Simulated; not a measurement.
# Ga4Cu2Gd2, r2SCAN +U: a self-consistent calculation at fixed positions

Program: an electronic-structure code (development build), plane waves with its own PAW datasets. The cell is a known structure type with other elements put in, at an estimated volume. It was generated, and needn't be a real material.

## Input

Lengths are in Å, energies in eV and positions fractional. Keys for the starting density, mixing and convergence are left out.

```yaml
crystal:
  lattice:
    - [3.793343, 0.0, 0.0]
    - [0.0, 3.793343, 0.0]
    - [0.0, 0.0, 9.625232]
  atoms:
    - { symbol: Ga, position: [0.25, 0.25, 0.6581] }
    - { symbol: Ga, position: [0.75, 0.75, 0.3419] }
    - { symbol: Cu, position: [0.75, 0.25, 0.5] }
    - { symbol: Cu, position: [0.25, 0.75, 0.5] }
    - { symbol: Gd, position: [0.25, 0.25, 0.23844] }
    - { symbol: Gd, position: [0.75, 0.75, 0.76156] }
    - { symbol: Ga, position: [0.75, 0.25, 0.0] }
    - { symbol: Ga, position: [0.25, 0.75, 0.0] }
kpoints:
  mp_grid: { grid: [5, 5, 2], shift: [0.5, 0.5, 0.0] }
magnetization:
  spin_polarized: false
scf:
  occupations: { method: fermi_dirac, width: 0.039 }
hamiltonian:
  pseudopotentials: { kind: paw }
  xc: r2scan
  hubbard:
    projectors: all-electron-ortho-atomic
    sites:
      - { species: Cu, l: d, u_eff: 4.32 }
      - { species: Gd, l: f, u_eff: 7.03 }
basis:
  ecutwfc: 500
```

## Result

- Free energy: -47097.6163 eV per cell, -5887.2020 eV per atom (its zero depends on the PAW datasets)
- Energy extrapolated to zero smearing: -47097.6047 eV per cell
- Valence electrons: 126
- k-points at the start of the run: 26 (the crystal's symmetry wasn't imposed)
- Spin: not polarised

Electrons near each atom are the smooth valence density's integral over a sphere (radii in Å: Ga 1.40, Cu 1.40, Gd 1.40). The spheres may overlap, only waves up to 11 Å⁻¹ are summed, and the values aren't ionic charges.

| Atom | Electrons |
|---|---|
| Ga 1 | 12.39 |
| Ga 2 | 12.39 |
| Cu 3 | 18.93 |
| Cu 4 | 18.93 |
| Gd 5 | 16.15 |
| Gd 6 | 16.15 |
| Ga 7 | 12.21 |
| Ga 8 | 12.21 |

Eigenvalues of the Hubbard occupation matrices (for one spin):

- Cu 3 3d: 0.97 0.97 0.98 0.98 0.98
- Cu 4 3d: 0.97 0.97 0.98 0.98 0.98
- Gd 5 4f: 0.00 0.00 0.00 0.97 0.97 0.98 0.98
- Gd 6 4f: 0.00 0.00 0.00 0.97 0.97 0.98 0.98

Long-wave Fourier components of the smooth valence density, as its integral over the cell times exp(-iG·r), in electrons:

| h k l | d, Å | Re | Im |
|---|---|---|---|
| 0 0 1 | 9.625 | -23.2 | 0.00 |
| 0 0 2 | 4.813 | 19.0 | 0.00 |
| 0 1 1 | 3.529 | -7.43 | 0.00 |
| 0 1 -1 | 3.529 | 7.43 | 0.00 |
| 1 0 1 | 3.529 | -7.43 | 0.00 |
| 1 0 -1 | 3.529 | 7.43 | 0.00 |
| 0 0 3 | 3.208 | 2.76 | 0.00 |
| 0 1 2 | 2.979 | -19.6 | 0.00 |
| 0 1 -2 | 2.979 | 19.6 | 0.00 |
| 1 0 2 | 2.979 | -19.6 | 0.00 |
| 1 0 -2 | 2.979 | 19.6 | 0.00 |
| 1 1 0 | 2.682 | 8.38 | 0.00 |
| 1 -1 0 | 2.682 | -8.38 | 0.00 |
| 1 1 1 | 2.584 | -2.94 | 0.00 |

This state isn't known to be the ground state.
